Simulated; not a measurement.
# ZnO, r2SCAN: a self-consistent calculation at fixed positions

Program: an electronic-structure code (development build), plane waves with its own PAW datasets. The cell is a known structure type with other elements put in, at an estimated volume. It was generated, and needn't be a real material.

## Input

Lengths are in Å, energies in eV and positions fractional. Keys for the starting density, mixing and convergence are left out.

```yaml
crystal:
  lattice:
    - [0.0, 2.084884, 2.084884]
    - [2.084884, 0.0, 2.084884]
    - [2.084884, 2.084884, 0.0]
  atoms:
    - { symbol: Zn, position: [0.0, 0.0, 0.0] }
    - { symbol: O, position: [0.5, 0.5, 0.5] }
kpoints:
  mp_grid: { grid: [7, 7, 7], shift: [0.0, 0.0, 0.0] }
magnetization:
  spin_polarized: false
scf:
  occupations: { method: fermi_dirac, width: 0.0463 }
  lower_state_search: "off"
hamiltonian:
  pseudopotentials: { kind: paw }
  xc: r2scan
basis:
  ecutwfc: 500
```

## Result

- Free energy: -3894.6595 eV per cell, -1947.3298 eV per atom (its zero depends on the PAW datasets)
- Energy extrapolated to zero smearing: -3894.6595 eV per cell
- Valence electrons: 18
- k-points at the start of the run: 20
- Spin: not polarised

Electrons near each atom are the smooth valence density's integral over a sphere (radii in Å: Zn 1.40, O 0.95). The spheres may overlap, only waves up to 11 Å⁻¹ are summed, and the values aren't ionic charges.

| Atom | Electrons |
|---|---|
| Zn 1 | 11.78 |
| O 2 | 5.79 |

Long-wave Fourier components of the smooth valence density, as its integral over the cell times exp(-iG·r), in electrons:

| h k l | d, Å | Re | Im |
|---|---|---|---|
| 0 0 1 | 2.407 | 3.62 | 0.00 |
| 0 1 0 | 2.407 | 3.62 | 0.00 |
| 1 0 0 | 2.407 | 3.62 | 0.00 |
| 1 1 1 | 2.407 | 3.62 | 0.00 |
| 0 1 1 | 2.085 | 9.94 | 0.00 |
| 1 0 1 | 2.085 | 9.94 | 0.00 |
| 1 1 0 | 2.085 | 9.94 | 0.00 |
| 1 2 1 | 1.474 | 6.58 | 0.00 |
| 2 1 1 | 1.474 | 6.58 | 0.00 |
| 0 1 -1 | 1.474 | 6.58 | 0.00 |
| 1 0 -1 | 1.474 | 6.58 | 0.00 |
| 1 1 2 | 1.474 | 6.58 | 0.00 |
| 1 -1 0 | 1.474 | 6.58 | 0.00 |
| 0 1 2 | 1.257 | 2.88 | 0.00 |

This state isn't known to be the ground state.
